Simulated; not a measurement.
# LuRu2B2, PBE: a self-consistent calculation at fixed positions

Program: an electronic-structure code (development build), plane waves with its own PAW datasets. The cell is a known structure type with other elements put in, then strained and with its atoms displaced. It was generated, and needn't be a real material.

## Input

Lengths are in Å, energies in eV and positions fractional. Keys for the starting density, mixing and convergence are left out.

```yaml
crystal:
  lattice:
    - [-0.078556, 3.846867, 0.02591]
    - [3.826908, -0.078556, -0.159249]
    - [2.055572, 1.854642, -4.304245]
  atoms:
    - { symbol: Lu, position: [0.012633, 0.974939, 0.977889] }
    - { symbol: Ru, position: [0.729574, 0.255938, 0.510704] }
    - { symbol: Ru, position: [0.258734, 0.753054, 0.518848] }
    - { symbol: B, position: [0.29419, 0.281681, 0.45277] }
    - { symbol: B, position: [0.73592, 0.729183, 0.546525] }
kpoints:
  mp_grid: { grid: [5, 5, 4], shift: [0.5, 0.0, 0.5] }
magnetization:
  spin_polarized: false
scf:
  occupations: { method: fermi_dirac, width: 0.0176 }
  lower_state_search: "off"
hamiltonian:
  pseudopotentials: { kind: paw }
  xc: pbe
basis:
  ecutwfc: 420
```

## Result

- Free energy: -26799.4249 eV per cell, -5359.8850 eV per atom (its zero depends on the PAW datasets)
- Energy extrapolated to zero smearing: -26799.4240 eV per cell
- Valence electrons: 63
- k-points at the start of the run: 50
- Spin: not polarised

Electrons near each atom are the smooth valence density's integral over a sphere (radii in Å: Lu 1.40, Ru 1.40, B 1.15). The spheres may overlap, only waves up to 11 Å⁻¹ are summed, and the values aren't ionic charges.

| Atom | Electrons |
|---|---|
| Lu 1 | 23.28 |
| Ru 2 | 16.50 |
| Ru 3 | 16.45 |
| B 4 | 4.11 |
| B 5 | 3.97 |

Long-wave Fourier components of the smooth valence density, as its integral over the cell times exp(-iG·r), in electrons:

| h k l | d, Å | Re | Im |
|---|---|---|---|
| 0 0 1 | 4.226 | -8.33 | 5.11 |
| 0 1 1 | 3.591 | 17.3 | 5.58 |
| 1 0 0 | 3.514 | 16.0 | -1.51 |
| 1 0 1 | 3.485 | 20.9 | 1.01 |
| 0 1 0 | 3.372 | 17.4 | 2.88 |
| 1 -1 0 | 2.764 | 0.55 | -5.24 |
| 1 1 1 | 2.655 | 0.84 | 4.60 |
| 1 -1 -1 | 2.389 | 26.9 | -2.89 |
| 0 1 2 | 2.363 | 14.5 | 5.95 |
| 1 1 2 | 2.301 | 25.8 | 2.70 |
| 1 0 -1 | 2.285 | 15.4 | -3.00 |
| 1 0 2 | 2.260 | 12.3 | 2.99 |
| 1 -1 1 | 2.243 | 26.1 | -1.62 |
| 1 1 0 | 2.199 | 25.7 | 1.38 |

This state isn't known to be the ground state.
